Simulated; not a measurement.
# Np2Sb2, PBE: a self-consistent calculation at fixed positions

Program: an electronic-structure code (development build), plane waves with its own PAW datasets. The cell is a known structure type with other elements put in, at an estimated volume. It was generated, and needn't be a real material.

## Input

Lengths are in Å, energies in eV and positions fractional. Keys for the starting density, mixing and convergence are left out.

```yaml
crystal:
  lattice:
    - [6.3101888, 3.1550944, 3.1550944]
    - [3.1550944, 6.3101888, 3.1550944]
    - [3.1550944, 3.1550944, 6.3101888]
  atoms:
    - { symbol: Np, position: [0.0, 0.0, 0.0], spin: 4.0 }
    - { symbol: Np, position: [0.5, 0.5, 0.5], spin: 4.0 }
    - { symbol: Sb, position: [0.25, 0.25, 0.25] }
    - { symbol: Sb, position: [0.75, 0.75, 0.75] }
kpoints:
  mp_grid: { grid: [5, 5, 5], shift: [0.0, 0.0, 0.0] }
magnetization:
  spin_polarized: true
scf:
  occupations: { method: fermi_dirac }
hamiltonian:
  pseudopotentials: { kind: paw }
  xc: pbe
basis:
  ecutwfc: 420
```

## Result

- Free energy: -42099.5892 eV per cell, -10524.8973 eV per atom (its zero depends on the PAW datasets)
- Energy extrapolated to zero smearing: -42099.3984 eV per cell
- Valence electrons: 60
- k-points at the start of the run: 19
- Spin: collinear
- Total spin moment of the cell: about 7.9 μB

Electrons near each atom are the smooth valence density's integral over a sphere (radii in Å: Np 1.40, Sb 1.40). The spheres may overlap, only waves up to 11 Å⁻¹ are summed, and the values aren't ionic charges. The spin moments are the program's own, from other spheres that don't overlap.

| Atom | Electrons | Spin moment, μB |
|---|---|---|
| Np 1 | 12.02 | 3.72 |
| Np 2 | 12.02 | 3.72 |
| Sb 3 | 13.31 | -0.12 |
| Sb 4 | 13.31 | -0.12 |

Long-wave Fourier components of the smooth valence density, as the integral over the cell of the density times exp(-iG·r), in electrons:

| h k l | d, Å | Re | Im |
|---|---|---|---|
| 1 0 1 | 3.643 | -4.14 | 0.00 |
| 2 2 2 | 3.643 | -4.15 | 0.00 |
| 0 1 1 | 3.643 | -4.14 | 0.00 |
| 1 1 0 | 3.643 | -4.14 | 0.00 |
| 1 1 2 | 3.155 | 32.5 | 0.00 |
| 1 2 1 | 3.155 | 32.5 | 0.00 |
| 2 1 1 | 3.155 | 32.5 | 0.00 |
| 0 1 -1 | 2.231 | 21.0 | 0.00 |
| 2 3 3 | 2.231 | 21.0 | 0.00 |
| 3 2 3 | 2.231 | 21.0 | 0.00 |
| 3 3 2 | 2.231 | 21.0 | 0.00 |
| 1 -1 0 | 2.231 | 21.0 | 0.00 |
| 1 0 -1 | 2.231 | 21.0 | 0.00 |
| 4 3 3 | 1.903 | -5.61 | 0.00 |

This state isn't known to be the ground state. An open f shell has many self-consistent states, and a run often ends in a higher one.
